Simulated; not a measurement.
# In2Li2O4, a composed functional: a self-consistent calculation at fixed positions

Program: an electronic-structure code (development build), plane waves with its own PAW datasets. The cell matches entry 1538284 of the Crystallography Open Database, at 1.009 times its volume per atom.

## Input

Lengths are in Å, energies in eV and positions fractional. Keys for the starting density, mixing and convergence are left out.

```yaml
crystal:
  lattice:
    - [-2.19557373, 2.19557373, 4.68803637]
    - [2.19557373, -2.19557373, 4.68803637]
    - [2.19557373, 2.19557373, -4.68803637]
  atoms:
    - { symbol: In, position: [0.0, 0.0, 0.0] }
    - { symbol: In, position: [0.75, 0.25, 0.5] }
    - { symbol: Li, position: [0.5, 0.5, 0.0] }
    - { symbol: Li, position: [0.25, 0.75, 0.5] }
    - { symbol: O, position: [0.25, 0.25, 0.0] }
    - { symbol: O, position: [0.0, 0.5, 0.5] }
    - { symbol: O, position: [0.5, 0.0, 0.5] }
    - { symbol: O, position: [0.75, 0.75, 0.0] }
kpoints:
  mp_grid: { grid: [3, 3, 4], shift: [0, 0, 0] }
magnetization:
  spin_polarized: false
scf:
  occupations: { method: fermi_dirac, width: 0.0652 }
hamiltonian:
  pseudopotentials: { kind: paw }
  xc:
    exchange: pbe
    correlation: pbe
    exx: { coeff: 0.465, omega: 0.332 }
basis:
  ecutwfc: 420
```

## Result

The hybrid ran on the mesh above. Its free energy and density were then corrected to a 5×5×6 mesh, by adding the change that a PBE run showed between the two meshes.

- Free energy: -13891.2657 eV per cell, -1736.4082 eV per atom (its zero depends on the PAW datasets)
- Valence electrons: 56
- k-points at the start of the run: 14
- Spin: not polarised

Electrons near each atom are the smooth valence density's integral over a sphere (radii in Å: In 1.40, Li 1.40, O 0.95). The spheres may overlap, only waves up to 11 Å⁻¹ are summed, and the values aren't ionic charges.

| Atom | Electrons |
|---|---|
| In 1 | 11.43 |
| In 2 | 11.43 |
| Li 3 | 2.97 |
| Li 4 | 2.97 |
| O 5 | 5.70 |
| O 6 | 5.70 |
| O 7 | 5.70 |
| O 8 | 5.70 |

Long-wave Fourier components of the smooth valence density, as its integral over the cell times exp(-iG·r), in electrons:

| h k l | d, Å | Re | Im |
|---|---|---|---|
| 0 1 0 | 3.977 | 6.92 | -6.92 |
| 0 1 -1 | 3.977 | 6.92 | 6.92 |
| 1 0 0 | 3.977 | 6.92 | 6.92 |
| 1 0 -1 | 3.977 | 6.92 | -6.92 |
| 0 2 -1 | 2.589 | 0.29 | 0.00 |
| 1 1 0 | 2.589 | 0.29 | 0.00 |
| 1 1 -2 | 2.589 | 0.29 | 0.00 |
| 2 0 -1 | 2.589 | 0.29 | 0.00 |
| 1 2 -2 | 2.546 | 4.73 | -4.73 |
| 1 2 -1 | 2.546 | 4.73 | 4.73 |
| 2 1 -2 | 2.546 | 4.73 | 4.73 |
| 2 1 -1 | 2.546 | 4.73 | -4.73 |
| 2 2 -2 | 2.344 | 30.0 | 0.00 |
| 1 -1 1 | 2.196 | 27.9 | 0.00 |

This state isn't known to be the ground state.
